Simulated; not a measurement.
# P4Si2Mg2, r2SCAN: a self-consistent calculation at fixed positions

Program: an electronic-structure code (development build), plane waves with its own PAW datasets. The cell is a known structure type with other elements put in, at an estimated volume, with no exact symmetry. It was generated, and needn't be a real material.

## Input

Lengths are in Å, energies in eV and positions fractional. Keys for the starting density, mixing and convergence are left out.

```yaml
crystal:
  lattice:
    - [-0.12563572, 5.8343439, -0.09091165]
    - [5.75456282, -0.12563572, -0.02898221]
    - [2.84000445, 2.93447278, -5.06060014]
  atoms:
    - { symbol: P, position: [0.674655, 0.124294, 0.247541] }
    - { symbol: P, position: [0.88083, 0.931427, 0.744483] }
    - { symbol: P, position: [0.072703, 0.6305, 0.252377] }
    - { symbol: P, position: [0.371583, 0.317695, 0.756255] }
    - { symbol: Si, position: [0.009467, 0.002705, 0.001648] }
    - { symbol: Si, position: [0.752805, 0.238707, 0.493521] }
    - { symbol: Mg, position: [0.247466, 0.754703, 0.497163] }
    - { symbol: Mg, position: [0.490295, 0.498598, 0.006423] }
kpoints:
  mp_grid: { grid: [4, 4, 4], shift: [0.0, 0.0, 0.5] }
magnetization:
  spin_polarized: false
scf:
  occupations: { method: fermi_dirac, width: 0.0279 }
  lower_state_search: "off"
hamiltonian:
  pseudopotentials: { kind: paw }
  xc: r2scan
basis:
  ecutwfc: 500
```

## Result

- Free energy: -8171.4818 eV per cell, -1021.4352 eV per atom (its zero depends on the PAW datasets)
- Energy extrapolated to zero smearing: -8171.4818 eV per cell
- Valence electrons: 48
- k-points at the start of the run: 32
- Spin: not polarised

Electrons near each atom are the smooth valence density's integral over a sphere (radii in Å: P 1.39, Si 1.40, Mg 1.40). The spheres may overlap, only waves up to 11 Å⁻¹ are summed, and the values aren't ionic charges.

| Atom | Electrons |
|---|---|
| P 1 | 4.81 |
| P 2 | 4.74 |
| P 3 | 4.80 |
| P 4 | 4.82 |
| Si 5 | 3.83 |
| Si 6 | 3.73 |
| Mg 7 | 8.97 |
| Mg 8 | 8.93 |

Long-wave Fourier components of the smooth valence density, as the integral over the cell of the density times exp(-iG·r), in electrons:

| h k l | d, Å | Re | Im |
|---|---|---|---|
| 1 0 1 | 5.106 | -4.77 | 4.12 |
| 0 1 1 | 5.009 | -4.65 | -4.46 |
| 0 0 1 | 4.999 | 0.02 | -0.59 |
| 1 0 0 | 4.966 | -4.15 | -5.26 |
| 0 1 0 | 4.961 | -3.76 | 4.31 |
| 1 -1 0 | 4.186 | 0.03 | -0.06 |
| 1 1 1 | 4.007 | 0.11 | -0.15 |
| 1 -1 1 | 3.233 | 17.0 | 8.65 |
| 1 -1 -1 | 3.186 | 16.9 | -7.36 |
| 1 1 2 | 3.173 | 16.7 | -7.91 |
| 1 1 0 | 3.082 | 16.4 | 7.75 |
| 1 0 2 | 2.933 | -6.44 | -6.96 |
| 2 0 1 | 2.914 | 9.52 | 0.80 |
| 0 1 2 | 2.897 | -6.80 | 7.20 |

This state isn't known to be the ground state.
